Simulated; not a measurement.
# Ag4S6, r2SCAN: a self-consistent calculation at fixed positions

Program: an electronic-structure code (development build), plane waves with its own PAW datasets. The cell is a known structure type with other elements put in, then strained and with its atoms displaced. It was generated, and needn't be a real material.

## Input

Lengths are in Å, energies in eV and positions fractional. Keys for the starting density, mixing and convergence are left out.

```yaml
crystal:
  lattice:
    - [0.005597, 6.514107, 0.054775]
    - [5.62654, -3.252194, -0.129153]
    - [3.793628, -0.048275, -6.147163]
  atoms:
    - { symbol: Ag, position: [0.433044, 0.053677, 0.878878] }
    - { symbol: Ag, position: [0.639545, 0.121278, 0.330508] }
    - { symbol: Ag, position: [0.113435, 0.364796, 0.877323] }
    - { symbol: Ag, position: [0.229174, 0.384835, 0.396933] }
    - { symbol: S, position: [0.058605, 0.000232, 0.025904] }
    - { symbol: S, position: [0.914176, 0.985643, 0.523757] }
    - { symbol: S, position: [0.201784, 0.655557, 0.454866] }
    - { symbol: S, position: [0.432441, 0.647313, 0.017114] }
    - { symbol: S, position: [0.761306, 0.381908, 0.954475] }
    - { symbol: S, position: [0.553844, 0.311667, 0.468034] }
kpoints:
  mp_grid: { grid: [4, 4, 3], shift: [0.0, 0.5, 0.0] }
magnetization:
  spin_polarized: false
scf:
  occupations: { method: gaussian, width: 0.1527 }
  lower_state_search: "off"
hamiltonian:
  pseudopotentials: { kind: paw }
  xc: r2scan
basis:
  ecutwfc: 500
```

## Result

- Free energy: -35842.2711 eV per cell, -3584.2271 eV per atom (its zero depends on the PAW datasets)
- Energy extrapolated to zero smearing: -35842.2090 eV per cell
- Valence electrons: 112
- k-points at the start of the run: 24
- Spin: not polarised

Electrons near each atom are the smooth valence density's integral over a sphere (radii in Å: Ag 1.40, S 1.32). The spheres may overlap, only waves up to 11 Å⁻¹ are summed, and the values aren't ionic charges.

| Atom | Electrons |
|---|---|
| Ag 1 | 18.17 |
| Ag 2 | 18.33 |
| Ag 3 | 18.58 |
| Ag 4 | 18.79 |
| S 5 | 5.79 |
| S 6 | 5.39 |
| S 7 | 5.42 |
| S 8 | 5.26 |
| S 9 | 5.29 |
| S 10 | 5.39 |

Long-wave Fourier components of the smooth valence density, as its integral over the cell times exp(-iG·r), in electrons:

| h k l | d, Å | Re | Im |
|---|---|---|---|
| 0 0 1 | 6.077 | 2.79 | -3.10 |
| 0 1 1 | 5.416 | 2.98 | 2.69 |
| 1 0 0 | 5.394 | -9.50 | -20.5 |
| 1 -1 0 | 5.341 | -17.2 | 18.9 |
| 1 -1 -1 | 4.851 | -12.3 | -7.36 |
| 1 0 1 | 4.793 | 10.8 | 2.49 |
| 0 1 0 | 4.737 | 2.97 | -37.9 |
| 0 1 2 | 3.586 | 25.5 | 0.71 |
| 1 0 -1 | 3.549 | -8.41 | -9.84 |
| 1 -1 1 | 3.497 | -0.06 | -5.65 |
| 2 -1 0 | 3.257 | 39.9 | 6.50 |
| 1 1 1 | 3.254 | 9.49 | -39.9 |
| 1 -2 -1 | 3.249 | -1.70 | -20.8 |
| 1 -1 -2 | 3.099 | 23.0 | 18.9 |

This state isn't known to be the ground state.
